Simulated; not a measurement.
# Pb2Ag2Br2O2Si2Mn2Ca2, r2SCAN: a self-consistent calculation at fixed positions

Program: an electronic-structure code (development build), plane waves with its own PAW datasets. The cell is a stack of two films. It was generated, and needn't be a real material.

## Input

Lengths are in Å, energies in eV and positions fractional. Keys for the starting density, mixing and convergence are left out.

```yaml
crystal:
  lattice:
    - [9.543431, 0.029707, -0.067091]
    - [-0.012533, -4.02422, -0.021144]
    - [-0.05864, 0.043804, 8.284704]
  atoms:
    - { symbol: Pb, position: [0.839618, 0.800845, 0.377263] }
    - { symbol: Pb, position: [0.074556, 0.316592, 0.145386] }
    - { symbol: Ag, position: [0.261622, 0.756368, 0.390448] }
    - { symbol: Ag, position: [0.589546, 0.22547, 0.108693] }
    - { symbol: Br, position: [0.502758, 0.76706, 0.365469] }
    - { symbol: Br, position: [0.337379, 0.30041, 0.113682] }
    - { symbol: O, position: [0.915232, 0.719854, 0.126243] }
    - { symbol: O, position: [0.941506, 0.314232, 0.391629] }
    - { symbol: Si, position: [0.422412, 0.132202, 0.899471] }
    - { symbol: Si, position: [0.952968, 0.749053, 0.867837] }
    - { symbol: Mn, position: [0.157346, 0.177828, 0.80787] }
    - { symbol: Mn, position: [0.013098, 0.706333, 0.616434] }
    - { symbol: Ca, position: [0.784108, 0.26355, 0.73533] }
    - { symbol: Ca, position: [0.398236, 0.673095, 0.727354] }
kpoints:
  mp_grid: { grid: [2, 5, 2], shift: [0.0, 0.5, 0.5] }
magnetization:
  spin_polarized: false
scf:
  occupations: { method: fermi_dirac, width: 0.0674 }
  lower_state_search: "off"
hamiltonian:
  pseudopotentials: { kind: paw }
  xc: r2scan
basis:
  ecutwfc: 500
```

## Result

- Free energy: -58488.9656 eV per cell, -4177.7833 eV per atom (its zero depends on the PAW datasets)
- Energy extrapolated to zero smearing: -58488.8821 eV per cell
- Valence electrons: 150
- k-points at the start of the run: 10
- Spin: not polarised

Electrons near each atom are the smooth valence density's integral over a sphere (radii in Å: Pb 1.40, Ag 1.40, Br 1.40, O 0.95, Si 1.40, Mn 1.40, Ca 1.40). The spheres may overlap, only waves up to 11 Å⁻¹ are summed, and the values aren't ionic charges.

| Atom | Electrons |
|---|---|
| Pb 1 | 12.12 |
| Pb 2 | 12.07 |
| Ag 3 | 18.12 |
| Ag 4 | 18.07 |
| Br 5 | 6.26 |
| Br 6 | 6.58 |
| O 7 | 5.60 |
| O 8 | 5.61 |
| Si 9 | 4.00 |
| Si 10 | 3.39 |
| Mn 11 | 14.11 |
| Mn 12 | 14.38 |
| Ca 13 | 8.44 |
| Ca 14 | 8.72 |

Long-wave Fourier components of the smooth valence density, as its integral over the cell times exp(-iG·r), in electrons:

| h k l | d, Å | Re | Im |
|---|---|---|---|
| 1 0 0 | 9.543 | 19.7 | -14.0 |
| 0 0 1 | 8.284 | -3.73 | -12.8 |
| 1 0 -1 | 6.300 | -20.9 | -5.61 |
| 1 0 1 | 6.212 | -8.04 | 11.3 |
| 2 0 0 | 4.771 | 8.55 | 1.54 |
| 2 0 -1 | 4.160 | 8.58 | -20.3 |
| 0 0 2 | 4.142 | -16.1 | -2.59 |
| 2 0 1 | 4.109 | 10.0 | -22.5 |
| 0 1 0 | 4.024 | -2.10 | 1.79 |
| 1 0 -2 | 3.819 | -17.6 | 4.35 |
| 1 0 2 | 3.780 | 9.10 | 4.36 |
| 1 -1 0 | 3.716 | -12.9 | -7.02 |
| 1 1 0 | 3.699 | 2.49 | 9.36 |
| 0 1 -1 | 3.635 | -0.80 | -44.5 |

This state isn't known to be the ground state.
